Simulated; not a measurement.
# O3TiCd, PBE0: a self-consistent calculation at fixed positions

Program: an electronic-structure code (development build), plane waves with its own PAW datasets. The cell is a crystal's, with a point defect. It was generated, and needn't be a real material.

## Input

Lengths are in Å, energies in eV and positions fractional. Keys for the starting density, mixing and convergence are left out.

```yaml
crystal:
  lattice:
    - [3.597462, 0.011801, -0.025031]
    - [0.011801, 3.564275, 0.000142]
    - [-0.025031, 0.000142, 3.660836]
  atoms:
    - { symbol: O, position: [0.0276, 0.98901, 0.048516] }
    - { symbol: Ti, position: [0.518124, 0.473781, 0.462185], spin: 1.0 }
    - { symbol: O, position: [0.066996, 0.014774, 0.541371] }
    - { symbol: Cd, position: [0.5565, 0.032018, 0.009829] }
    - { symbol: O, position: [0.040534, 0.512214, 0.993885] }
kpoints:
  mp_grid: { grid: [5, 5, 5], shift: [0, 0, 0] }
magnetization:
  spin_polarized: true
scf:
  occupations: { method: fermi_dirac }
hamiltonian:
  pseudopotentials: { kind: paw }
  xc: pbe0
basis:
  ecutwfc: 420
```

## Result

- Free energy: -12443.3875 eV per cell, -2488.6775 eV per atom (its zero depends on the PAW datasets)
- Energy extrapolated to zero smearing: -12443.3853 eV per cell
- Valence electrons: 50
- k-points at the start of the run: 63
- Spin: collinear
- Total spin moment of the cell: about 1.6 μB

Electrons near each atom are the smooth valence density's integral over a sphere (radii in Å: O 0.95, Ti 1.40, Cd 1.40). The spheres may overlap, only waves up to 11 Å⁻¹ are summed, and the values aren't ionic charges. The spin moments are the program's own, from other spheres that don't overlap.

| Atom | Electrons | Spin moment, μB |
|---|---|---|
| O 1 | 5.97 | 0.06 |
| Ti 2 | 10.95 | 1.20 |
| O 3 | 5.60 | -0.01 |
| Cd 4 | 20.22 | 0.05 |
| O 5 | 5.63 | 0.01 |

Long-wave Fourier components of the smooth valence density, as its integral over the cell times exp(-iG·r), in electrons:

| h k l | d, Å | Re | Im |
|---|---|---|---|
| 0 0 1 | 3.661 | 11.7 | -2.91 |
| 1 0 0 | 3.597 | -8.28 | 2.02 |
| 0 1 0 | 3.564 | 11.2 | -4.12 |
| 1 0 -1 | 2.584 | -1.74 | 1.26 |
| 0 1 1 | 2.554 | 13.5 | -0.01 |
| 0 1 -1 | 2.554 | 14.0 | -0.91 |
| 1 0 1 | 2.548 | -0.39 | 5.53 |
| 1 1 0 | 2.540 | -0.23 | 5.58 |
| 1 -1 0 | 2.523 | -2.05 | -1.41 |
| 1 1 -1 | 2.096 | -16.6 | 8.16 |
| 1 -1 -1 | 2.087 | -17.3 | 4.54 |
| 1 1 1 | 2.078 | -15.2 | 5.99 |
| 1 -1 1 | 2.068 | -17.5 | 2.83 |
| 0 0 2 | 1.830 | 19.1 | -1.82 |

This state isn't known to be the ground state. A hybrid can settle in a wrong state on a partly filled d or f shell, so these values are doubtful.
